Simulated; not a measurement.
# F8Cr2Re2, a composed functional: a self-consistent calculation at fixed positions

Program: an electronic-structure code (development build), plane waves with its own PAW datasets. The cell is a known structure type with other elements put in, at an estimated volume. It was generated, and needn't be a real material.

## Input

Lengths are in Å, energies in eV and positions fractional. Keys for the starting density, mixing and convergence are left out.

```yaml
crystal:
  lattice:
    - [4.919893, 2.998312, 0.0]
    - [4.919893, -2.998312, 0.0]
    - [0.16858, 0.0, -4.851655]
  atoms:
    - { symbol: F, position: [0.1249, 0.1249, 0.218] }
    - { symbol: F, position: [0.8751, 0.8751, 0.782] }
    - { symbol: Cr, position: [0.253, 0.253, 0.495] }
    - { symbol: Cr, position: [0.747, 0.747, 0.505] }
    - { symbol: F, position: [0.3786, 0.918, 0.7067] }
    - { symbol: F, position: [0.082, 0.6214, 0.2933] }
    - { symbol: F, position: [0.6214, 0.082, 0.2933] }
    - { symbol: F, position: [0.918, 0.3786, 0.7067] }
    - { symbol: F, position: [0.4104, 0.4104, 0.755] }
    - { symbol: F, position: [0.5896, 0.5896, 0.245] }
    - { symbol: Re, position: [0.7737, 0.2263, 0.0] }
    - { symbol: Re, position: [0.2263, 0.7737, 0.0] }
kpoints:
  mp_grid: { grid: [4, 4, 4], shift: [0.0, 0.0, 0.5] }
magnetization:
  spin_polarized: false
scf:
  occupations: { method: fermi_dirac }
  lower_state_search: "off"
hamiltonian:
  pseudopotentials: { kind: paw }
  xc: { exchange: r2scan, correlation: pbesol }
basis:
  ecutwfc: 500
```

## Result

- Free energy: -35041.9723 eV per cell, -2920.1644 eV per atom (its zero depends on the PAW datasets)
- Energy extrapolated to zero smearing: -35041.6994 eV per cell
- Valence electrons: 114
- k-points at the start of the run: 20
- Spin: not polarised

Electrons near each atom are the smooth valence density's integral over a sphere (radii in Å: F 0.96, Cr 1.40, Re 1.40). The spheres may overlap, only waves up to 11 Å⁻¹ are summed, and the values aren't ionic charges.

| Atom | Electrons |
|---|---|
| F 1 | 6.82 |
| F 2 | 6.82 |
| Cr 3 | 13.80 |
| Cr 4 | 13.80 |
| F 5 | 6.84 |
| F 6 | 6.84 |
| F 7 | 6.84 |
| F 8 | 6.84 |
| F 9 | 6.76 |
| F 10 | 6.76 |
| Re 11 | 13.73 |
| Re 12 | 13.73 |

Long-wave Fourier components of the smooth valence density, as its integral over the cell times exp(-iG·r), in electrons:

| h k l | d, Å | Re | Im |
|---|---|---|---|
| 0 1 0 | 5.120 | 3.23 | 0.00 |
| 1 0 0 | 5.120 | 3.23 | 0.00 |
| 1 1 0 | 4.917 | -1.94 | 0.00 |
| 0 0 1 | 4.852 | -4.09 | 0.00 |
| 0 1 1 | 3.554 | 3.98 | 0.00 |
| 1 0 1 | 3.554 | 3.98 | 0.00 |
| 1 1 1 | 3.515 | 41.2 | 0.00 |
| 0 1 -1 | 3.490 | 4.38 | 0.00 |
| 1 0 -1 | 3.490 | 4.38 | 0.00 |
| 1 1 -1 | 3.395 | 40.7 | 0.00 |
| 1 -1 0 | 2.998 | 3.68 | 0.00 |
| 1 2 0 | 2.876 | -5.29 | 0.00 |
| 2 1 0 | 2.876 | -5.29 | 0.00 |
| 0 2 0 | 2.560 | -20.1 | 0.00 |

This state isn't known to be the ground state.
